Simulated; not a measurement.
# Ba2WNiO6, a composed functional: a self-consistent calculation at fixed positions

Program: an electronic-structure code (development build), plane waves with its own PAW datasets. The cell is strained, with displaced atoms. It was generated, and needn't be a real material.

## Input

Lengths are in Å, energies in eV and positions fractional. Keys for the starting density, mixing and convergence are left out.

```yaml
crystal:
  lattice:
    - [-0.039408, 3.984411, 3.884439]
    - [3.996872, -0.050227, 3.895258]
    - [3.983826, 3.982184, -0.037181]
  atoms:
    - { symbol: Ba, position: [0.26633, 0.280385, 0.2526] }
    - { symbol: Ba, position: [0.732982, 0.773729, 0.741127] }
    - { symbol: W, position: [0.018712, 0.010352, 0.978475] }
    - { symbol: Ni, position: [0.503465, 0.513434, 0.456734] }
    - { symbol: O, position: [0.765289, 0.255754, 0.231923] }
    - { symbol: O, position: [0.258705, 0.754011, 0.22242] }
    - { symbol: O, position: [0.235811, 0.735401, 0.764924] }
    - { symbol: O, position: [0.729692, 0.257721, 0.739894] }
    - { symbol: O, position: [0.243447, 0.23096, 0.760697] }
    - { symbol: O, position: [0.791549, 0.763057, 0.216398] }
kpoints:
  mp_grid: { grid: [4, 4, 4], shift: [0.0, 0.5, 0.5] }
magnetization:
  spin_polarized: false
scf:
  occupations: { method: fermi_dirac }
  lower_state_search: "off"
hamiltonian:
  pseudopotentials: { kind: paw }
  xc: { exchange: pbe, correlation: lda }
basis:
  ecutwfc: 420
```

## Result

- Free energy: -31825.6475 eV per cell, -3182.5647 eV per atom (its zero depends on the PAW datasets)
- Energy extrapolated to zero smearing: -31825.5718 eV per cell
- Valence electrons: 88
- k-points at the start of the run: 32
- Spin: not polarised

Electrons near each atom are the smooth valence density's integral over a sphere (radii in Å: Ba 1.40, W 1.40, Ni 1.38, O 0.95). The spheres may overlap, only waves up to 11 Å⁻¹ are summed, and the values aren't ionic charges.

| Atom | Electrons |
|---|---|
| Ba 1 | 7.51 |
| Ba 2 | 7.48 |
| W 3 | 13.69 |
| Ni 4 | 17.90 |
| O 5 | 5.78 |
| O 6 | 5.82 |
| O 7 | 5.75 |
| O 8 | 5.71 |
| O 9 | 5.92 |
| O 10 | 5.83 |

Long-wave Fourier components of the smooth valence density, as its integral over the cell times exp(-iG·r), in electrons:

| h k l | d, Å | Re | Im |
|---|---|---|---|
| 0 1 0 | 4.618 | -5.52 | 0.73 |
| 1 0 0 | 4.601 | -5.28 | -0.97 |
| 0 0 1 | 4.599 | -2.32 | -2.68 |
| 1 1 1 | 4.541 | -3.11 | -3.29 |
| 0 1 1 | 4.010 | 23.8 | 6.44 |
| 1 0 1 | 4.008 | 23.8 | 1.73 |
| 1 1 0 | 3.908 | 24.3 | -0.36 |
| 1 -1 0 | 2.853 | 17.3 | 0.04 |
| 1 1 2 | 2.816 | 16.0 | 3.41 |
| 0 1 -1 | 2.815 | 16.4 | -5.11 |
| 1 0 -1 | 2.808 | 16.9 | -4.65 |
| 1 2 1 | 2.789 | 16.7 | -1.35 |
| 2 1 1 | 2.781 | 16.9 | -0.03 |
| 1 -1 1 | 2.427 | -6.01 | -3.59 |

This state isn't known to be the ground state.
